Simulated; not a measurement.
# Cd2Au2S4Cs2Si, a composed functional: a self-consistent calculation at fixed positions

Program: an electronic-structure code (development build), plane waves with its own PAW datasets. The cell is a crystal's, with a point defect. It was generated, and needn't be a real material.

## Input

Lengths are in Å, energies in eV and positions fractional. Keys for the starting density, mixing and convergence are left out.

```yaml
crystal:
  lattice:
    - [6.738753, -0.040073, -0.032407]
    - [3.412154, -7.083284, -0.096023]
    - [0.029718, -0.068568, -6.144731]
  atoms:
    - { symbol: Cd, position: [0.742752, 0.992196, 0.512734] }
    - { symbol: Cd, position: [0.245633, 0.99841, 0.496631] }
    - { symbol: Au, position: [0.475369, 0.997257, 0.013309] }
    - { symbol: Au, position: [0.028635, 0.004615, 0.001866] }
    - { symbol: S, position: [0.582082, 0.789479, 0.69522] }
    - { symbol: S, position: [0.896557, 0.228422, 0.702739] }
    - { symbol: S, position: [0.401283, 0.225636, 0.273561] }
    - { symbol: S, position: [0.118424, 0.804362, 0.279255] }
    - { symbol: Cs, position: [0.276869, 0.493143, 0.758287] }
    - { symbol: Cs, position: [0.742622, 0.500702, 0.236127] }
    - { symbol: Si, position: [0.834289, 0.851904, 0.100939] }
kpoints:
  mp_grid: { grid: [3, 3, 3], shift: [0.0, 0.0, 0.0] }
magnetization:
  spin_polarized: false
scf:
  occupations: { method: tetrahedron }
  lower_state_search: "off"
hamiltonian:
  pseudopotentials: { kind: paw }
  xc: { exchange: pbe, correlation: pbe }
total_charge: 2
basis:
  ecutwfc: 420
```

## Result

- Free energy: -58413.3563 eV per cell, -5310.3051 eV per atom (its zero depends on the PAW datasets)
- Valence electrons: 122
- k-points at the start of the run: 14
- Spin: not polarised

Electrons near each atom are the smooth valence density's integral over a sphere (radii in Å: Cd 1.40, Au 1.40, S 1.32, Cs 1.40, Si 1.40). The spheres may overlap, only waves up to 11 Å⁻¹ are summed, and the values aren't ionic charges.

| Atom | Electrons |
|---|---|
| Cd 1 | 18.66 |
| Cd 2 | 18.74 |
| Au 3 | 17.99 |
| Au 4 | 18.12 |
| S 5 | 5.27 |
| S 6 | 5.20 |
| S 7 | 5.24 |
| S 8 | 5.65 |
| Cs 9 | 6.64 |
| Cs 10 | 6.65 |
| Si 11 | 3.96 |

Long-wave Fourier components of the smooth valence density, as its integral over the cell times exp(-iG·r), in electrons:

| h k l | d, Å | Re | Im |
|---|---|---|---|
| 0 1 0 | 7.061 | 63.1 | 2.63 |
| 0 0 1 | 6.143 | -3.83 | -2.51 |
| 1 1 0 | 6.110 | -0.27 | -5.08 |
| 1 0 0 | 6.054 | -1.24 | -3.68 |
| 0 1 1 | 4.687 | -2.03 | -1.71 |
| 0 1 -1 | 4.584 | -4.37 | 1.85 |
| 1 1 1 | 4.372 | -0.45 | -1.66 |
| 1 0 -1 | 4.314 | 1.24 | -3.59 |
| 1 0 1 | 4.310 | 1.24 | -3.82 |
| 1 1 -1 | 4.293 | 0.65 | -4.21 |
| 1 2 0 | 3.881 | -2.43 | -5.18 |
| 1 -1 0 | 3.838 | 2.59 | -3.75 |
| 0 2 0 | 3.531 | 51.4 | 5.01 |
| 2 1 0 | 3.369 | 13.3 | -5.08 |

This state isn't known to be the ground state.
